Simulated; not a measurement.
# IrLiGa2Yb9Se9, PBE: a self-consistent calculation at fixed positions

Program: an electronic-structure code (development build), plane waves with its own PAW datasets. The cell is a stack of two films. It was generated, and needn't be a real material.

## Input

Lengths are in Å, energies in eV and positions fractional. Keys for the starting density, mixing and convergence are left out.

```yaml
crystal:
  lattice:
    - [4.162873, 0.053057, -0.040369]
    - [2.035488, -3.649467, -0.071052]
    - [-0.328188, 0.477508, 33.949505]
  atoms:
    - { symbol: Ir, position: [0.536991, 0.755233, 0.062181] }
    - { symbol: Li, position: [0.870658, 0.094133, 0.016628] }
    - { symbol: Ga, position: [0.863417, 0.124007, 0.090887] }
    - { symbol: Ga, position: [0.229707, 0.402849, 0.039424] }
    - { symbol: Yb, position: [0.439197, 0.145132, 0.195514] }
    - { symbol: Yb, position: [0.005273, 0.8541, 0.28743] }
    - { symbol: Yb, position: [0.682165, 0.4758, 0.386235] }
    - { symbol: Yb, position: [0.37233, 0.145859, 0.486558] }
    - { symbol: Yb, position: [0.963373, 0.898689, 0.580075] }
    - { symbol: Yb, position: [0.641206, 0.534858, 0.676003] }
    - { symbol: Yb, position: [0.340833, 0.184519, 0.775201] }
    - { symbol: Yb, position: [0.980726, 0.804462, 0.868297] }
    - { symbol: Yb, position: [0.680639, 0.552647, 0.965282] }
    - { symbol: Se, position: [0.022257, 0.845752, 0.136789] }
    - { symbol: Se, position: [0.712898, 0.471485, 0.243078] }
    - { symbol: Se, position: [0.30301, 0.205067, 0.338606] }
    - { symbol: Se, position: [0.034934, 0.841984, 0.430218] }
    - { symbol: Se, position: [0.649503, 0.556274, 0.529659] }
    - { symbol: Se, position: [0.329781, 0.152626, 0.622213] }
    - { symbol: Se, position: [0.003593, 0.868345, 0.73609] }
    - { symbol: Se, position: [0.673459, 0.464192, 0.818466] }
    - { symbol: Se, position: [0.395008, 0.124563, 0.914332] }
kpoints:
  mp_grid: { grid: [5, 5, 1], shift: [0.0, 0.5, 0.5] }
magnetization:
  spin_polarized: false
scf:
  occupations: { method: fermi_dirac }
  lower_state_search: "off"
hamiltonian:
  pseudopotentials: { kind: paw }
  xc: pbe
basis:
  ecutwfc: 420
```

## Result

- Free energy: -193111.4742 eV per cell, -8777.7943 eV per atom (its zero depends on the PAW datasets)
- Energy extrapolated to zero smearing: -193111.1739 eV per cell
- Valence electrons: 406
- k-points at the start of the run: 13
- Spin: not polarised

Electrons near each atom are the smooth valence density's integral over a sphere (radii in Å: Ir 1.40, Li 1.40, Ga 1.40, Yb 1.40, Se 1.40). The spheres may overlap, only waves up to 11 Å⁻¹ are summed, and the values aren't ionic charges.

| Atom | Electrons |
|---|---|
| Ir 1 | 16.10 |
| Li 2 | 3.17 |
| Ga 3 | 12.98 |
| Ga 4 | 12.29 |
| Yb 5 | 22.05 |
| Yb 6 | 22.09 |
| Yb 7 | 22.10 |
| Yb 8 | 22.09 |
| Yb 9 | 22.15 |
| Yb 10 | 22.00 |
| Yb 11 | 22.22 |
| Yb 12 | 22.10 |
| Yb 13 | 22.06 |
| Se 14 | 15.58 |
| Se 15 | 15.24 |
| Se 16 | 15.16 |
| Se 17 | 15.16 |
| Se 18 | 15.22 |
| Se 19 | 15.21 |
| Se 20 | 15.18 |
| Se 21 | 15.24 |
| Se 22 | 15.19 |

Long-wave Fourier components of the smooth valence density, as its integral over the cell times exp(-iG·r), in electrons:

| h k l | d, Å | Re | Im |
|---|---|---|---|
| 0 0 1 | 33.935 | -5.66 | 3.15 |
| 0 0 2 | 16.967 | -3.92 | 5.90 |
| 0 0 3 | 11.312 | -5.20 | 0.64 |
| 0 0 4 | 8.484 | 1.25 | -16.2 |
| 0 0 5 | 6.787 | 2.02 | -6.08 |
| 0 0 6 | 5.656 | -20.5 | -5.93 |
| 0 0 7 | 4.848 | -22.5 | -1.37 |
| 0 0 8 | 4.242 | -3.19 | -4.83 |
| 0 0 9 | 3.771 | -17.9 | 13.9 |
| 0 1 0 | 3.674 | 15.0 | 0.18 |
| 0 1 -1 | 3.664 | -2.90 | 15.0 |
| 1 0 0 | 3.661 | -13.4 | 17.9 |
| 0 1 1 | 3.642 | -14.2 | -0.55 |
| 1 0 -1 | 3.642 | -3.17 | 15.0 |

This state isn't known to be the ground state.
